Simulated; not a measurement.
# CoF6Rb2Na, LDA: a self-consistent calculation at fixed positions

Program: an electronic-structure code (development build), plane waves with its own PAW datasets. The cell is a known structure type with other elements put in, then strained and with its atoms displaced. It was generated, and needn't be a real material.

## Input

Lengths are in Å, energies in eV and positions fractional. Keys for the starting density, mixing and convergence are left out.

```yaml
crystal:
  lattice:
    - [-0.116957, 4.29767, 4.267641]
    - [4.198587, -0.035033, 4.185718]
    - [4.207944, 4.225104, -0.044391]
  atoms:
    - { symbol: Co, position: [0.993013, 0.01305, 0.95869] }
    - { symbol: F, position: [0.792347, 0.212192, 0.236339] }
    - { symbol: F, position: [0.208516, 0.791137, 0.215216] }
    - { symbol: F, position: [0.26587, 0.757444, 0.721297] }
    - { symbol: F, position: [0.783645, 0.22902, 0.728527] }
    - { symbol: F, position: [0.20983, 0.204468, 0.777374] }
    - { symbol: F, position: [0.778041, 0.750831, 0.186308] }
    - { symbol: Rb, position: [0.2056, 0.259106, 0.253827] }
    - { symbol: Rb, position: [0.756725, 0.739121, 0.740236] }
    - { symbol: Na, position: [0.51, 0.487397, 0.498729] }
kpoints:
  mp_grid: { grid: [4, 4, 4], shift: [0.5, 0.0, 0.0] }
magnetization:
  spin_polarized: false
scf:
  occupations: { method: fermi_dirac, width: 0.0171 }
  lower_state_search: "off"
hamiltonian:
  pseudopotentials: { kind: paw }
  xc: lda
basis:
  ecutwfc: 420
```

## Result

- Free energy: -17640.0942 eV per cell, -1764.0094 eV per atom (its zero depends on the PAW datasets)
- Energy extrapolated to zero smearing: -17640.0942 eV per cell
- Valence electrons: 86
- k-points at the start of the run: 32
- Spin: not polarised

Electrons near each atom are the smooth valence density's integral over a sphere (radii in Å: Co 1.39, F 0.96, Rb 1.40, Na 1.40). The spheres may overlap, only waves up to 11 Å⁻¹ are summed, and the values aren't ionic charges.

| Atom | Electrons |
|---|---|
| Co 1 | 17.26 |
| F 2 | 6.62 |
| F 3 | 6.62 |
| F 4 | 6.63 |
| F 5 | 6.67 |
| F 6 | 6.72 |
| F 7 | 6.64 |
| Rb 8 | 7.46 |
| Rb 9 | 7.45 |
| Na 10 | 8.49 |

Long-wave Fourier components of the smooth valence density, as its integral over the cell times exp(-iG·r), in electrons:

| h k l | d, Å | Re | Im |
|---|---|---|---|
| 1 0 0 | 5.027 | 16.0 | 1.37 |
| 0 0 1 | 4.915 | 9.48 | 4.04 |
| 0 1 0 | 4.900 | 12.3 | -1.43 |
| 1 1 1 | 4.846 | 7.99 | 3.40 |
| 1 0 1 | 4.278 | 22.3 | 1.07 |
| 0 1 1 | 4.259 | 21.8 | 4.55 |
| 1 1 0 | 4.247 | 23.4 | -5.55 |
| 1 -1 0 | 3.057 | 17.8 | 2.52 |
| 1 0 -1 | 3.053 | 17.7 | 0.23 |
| 2 1 1 | 3.026 | 17.2 | -1.53 |
| 0 1 -1 | 3.002 | 17.0 | -1.90 |
| 1 1 2 | 2.981 | 14.4 | 6.16 |
| 1 2 1 | 2.964 | 17.3 | -1.60 |
| 1 -1 -1 | 2.610 | 9.01 | -1.10 |

This state isn't known to be the ground state.
